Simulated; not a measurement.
# Ti4Se8Eu4, PBE: a self-consistent calculation at fixed positions

Program: an electronic-structure code (development build), plane waves with its own PAW datasets. The cell is disordered. It was generated, and needn't be a real material.

## Input

Lengths are in Å, energies in eV and positions fractional. Keys for the starting density, mixing and convergence are left out.

```yaml
crystal:
  lattice:
    - [6.814793, 0.642022, -0.085858]
    - [2.066048, 6.592735, -0.811039]
    - [0.777212, 0.260255, 8.0468]
  atoms:
    - { symbol: Ti, position: [0.824772, 0.821623, 0.288553] }
    - { symbol: Ti, position: [0.28381, 0.921872, 0.967763] }
    - { symbol: Ti, position: [0.536967, 0.372569, 0.341486] }
    - { symbol: Ti, position: [0.042873, 0.258485, 0.777542] }
    - { symbol: Se, position: [0.855649, 0.668072, 0.852588] }
    - { symbol: Se, position: [0.643475, 0.986102, 0.027154] }
    - { symbol: Se, position: [0.849318, 0.484163, 0.099037] }
    - { symbol: Se, position: [0.930735, 0.981132, 0.621763] }
    - { symbol: Se, position: [0.626032, 0.45019, 0.889805] }
    - { symbol: Se, position: [0.401457, 0.251019, 0.884145] }
    - { symbol: Se, position: [0.256994, 0.571682, 0.067051] }
    - { symbol: Se, position: [0.904878, 0.126155, 0.147784] }
    - { symbol: Eu, position: [0.25826, 0.853093, 0.342156] }
    - { symbol: Eu, position: [0.554056, 0.897379, 0.633832] }
    - { symbol: Eu, position: [0.0594, 0.378646, 0.408565] }
    - { symbol: Eu, position: [0.272364, 0.598248, 0.684968] }
kpoints:
  mp_grid: { grid: [3, 3, 3], shift: [0.0, 0.5, 0.5] }
magnetization:
  spin_polarized: false
scf:
  occupations: { method: fermi_dirac }
  lower_state_search: "off"
hamiltonian:
  pseudopotentials: { kind: paw }
  xc: pbe
basis:
  ecutwfc: 420
```

## Result

- Free energy: -88790.1925 eV per cell, -5549.3870 eV per atom (its zero depends on the PAW datasets)
- Energy extrapolated to zero smearing: -88788.5351 eV per cell
- Valence electrons: 244
- k-points at the start of the run: 14
- Spin: not polarised

Electrons near each atom are the smooth valence density's integral over a sphere (radii in Å: Ti 1.40, Se 1.40, Eu 1.40). The spheres may overlap, only waves up to 11 Å⁻¹ are summed, and the values aren't ionic charges.

| Atom | Electrons |
|---|---|
| Ti 1 | 10.80 |
| Ti 2 | 10.84 |
| Ti 3 | 10.56 |
| Ti 4 | 10.86 |
| Se 5 | 15.35 |
| Se 6 | 15.28 |
| Se 7 | 15.34 |
| Se 8 | 15.10 |
| Se 9 | 15.31 |
| Se 10 | 15.45 |
| Se 11 | 15.21 |
| Se 12 | 15.26 |
| Eu 13 | 14.90 |
| Eu 14 | 14.88 |
| Eu 15 | 14.80 |
| Eu 16 | 14.93 |

Long-wave Fourier components of the smooth valence density, as its integral over the cell times exp(-iG·r), in electrons:

| h k l | d, Å | Re | Im |
|---|---|---|---|
| 0 0 1 | 8.019 | 36.9 | 10.1 |
| 0 1 0 | 6.386 | -5.44 | 6.44 |
| 1 0 0 | 6.271 | 10.4 | 5.36 |
| 1 1 0 | 5.743 | 2.27 | 8.17 |
| 0 1 -1 | 5.253 | -12.6 | -7.84 |
| 1 0 1 | 5.248 | -7.30 | 1.19 |
| 0 1 1 | 4.772 | -17.4 | -11.7 |
| 1 1 1 | 4.712 | -10.5 | -13.0 |
| 1 0 -1 | 4.681 | -17.2 | 30.5 |
| 1 1 -1 | 4.627 | 0.05 | 15.6 |
| 0 0 2 | 4.010 | 0.43 | 6.54 |
| 1 -1 0 | 3.791 | -5.23 | 14.2 |
| 1 -1 1 | 3.613 | -4.76 | -5.46 |
| 1 0 2 | 3.574 | -2.06 | -20.6 |

This state isn't known to be the ground state.
